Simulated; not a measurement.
# Te6NaMnCs2, PBE: a self-consistent calculation at fixed positions

Program: an electronic-structure code (development build), plane waves with its own PAW datasets. The cell is a slab in vacuum. It was generated, and needn't be a real material.

## Input

Lengths are in Å, energies in eV and positions fractional. Keys for the starting density, mixing and convergence are left out.

```yaml
crystal:
  lattice:
    - [7.566506, 0.0, 0.0]
    - [-0.033569, -7.748537, 0.0]
    - [0.0, 0.0, 12.709293]
  atoms:
    - { symbol: Te, position: [0.887551, 0.108143, 0.09278] }
    - { symbol: Te, position: [0.594357, 0.830687, 0.33152] }
    - { symbol: Te, position: [0.402774, 0.588366, 0.147926] }
    - { symbol: Te, position: [0.173537, 0.37499, 0.327586] }
    - { symbol: Te, position: [0.596291, 0.363843, 0.331219] }
    - { symbol: Te, position: [0.161633, 0.805797, 0.332998] }
    - { symbol: Na, position: [0.881823, 0.084661, 0.330613] }
    - { symbol: Mn, position: [0.396064, 0.592722, 0.329078] }
    - { symbol: Cs, position: [0.407092, 0.105074, 0.121766] }
    - { symbol: Cs, position: [0.887464, 0.607188, 0.129034] }
kpoints:
  mp_grid: { grid: [3, 3, 1], shift: [0.0, 0.0, 0.0] }
magnetization:
  spin_polarized: false
scf:
  occupations: { method: fermi_dirac }
  lower_state_search: "off"
hamiltonian:
  pseudopotentials: { kind: paw }
  xc: pbe
basis:
  ecutwfc: 420
```

## Result

- Free energy: -58606.4488 eV per cell, -5860.6449 eV per atom (its zero depends on the PAW datasets)
- Energy extrapolated to zero smearing: -58606.1765 eV per cell
- Valence electrons: 138
- k-points at the start of the run: 5
- Spin: not polarised

Electrons near each atom are the smooth valence density's integral over a sphere (radii in Å: Te 1.40, Na 1.40, Mn 1.40, Cs 1.40). The spheres may overlap, only waves up to 11 Å⁻¹ are summed, and the values aren't ionic charges.

| Atom | Electrons |
|---|---|
| Te 1 | 14.03 |
| Te 2 | 14.13 |
| Te 3 | 14.21 |
| Te 4 | 14.11 |
| Te 5 | 14.14 |
| Te 6 | 14.10 |
| Na 7 | 8.30 |
| Mn 8 | 15.42 |
| Cs 9 | 6.70 |
| Cs 10 | 6.69 |

Long-wave Fourier components of the smooth valence density, as its integral over the cell times exp(-iG·r), in electrons:

| h k l | d, Å | Re | Im |
|---|---|---|---|
| 0 0 1 | 12.709 | -7.33 | -107 |
| 0 1 0 | 7.748 | -13.2 | 7.13 |
| 1 0 0 | 7.566 | -15.9 | -9.79 |
| 0 1 1 | 6.616 | 16.2 | 6.67 |
| 0 1 -1 | 6.616 | -0.53 | -21.8 |
| 1 0 1 | 6.502 | -2.23 | 24.4 |
| 1 0 -1 | 6.502 | 19.4 | -7.24 |
| 0 0 2 | 6.355 | -39.7 | 25.6 |
| 1 -1 0 | 5.425 | 9.61 | 35.9 |
| 1 1 0 | 5.402 | 36.7 | 7.88 |
| 1 -1 1 | 4.990 | 28.7 | -7.79 |
| 1 -1 -1 | 4.990 | -27.1 | 7.68 |
| 1 1 1 | 4.971 | 6.33 | -30.3 |
| 1 1 -1 | 4.971 | -6.73 | 26.1 |

This state isn't known to be the ground state.
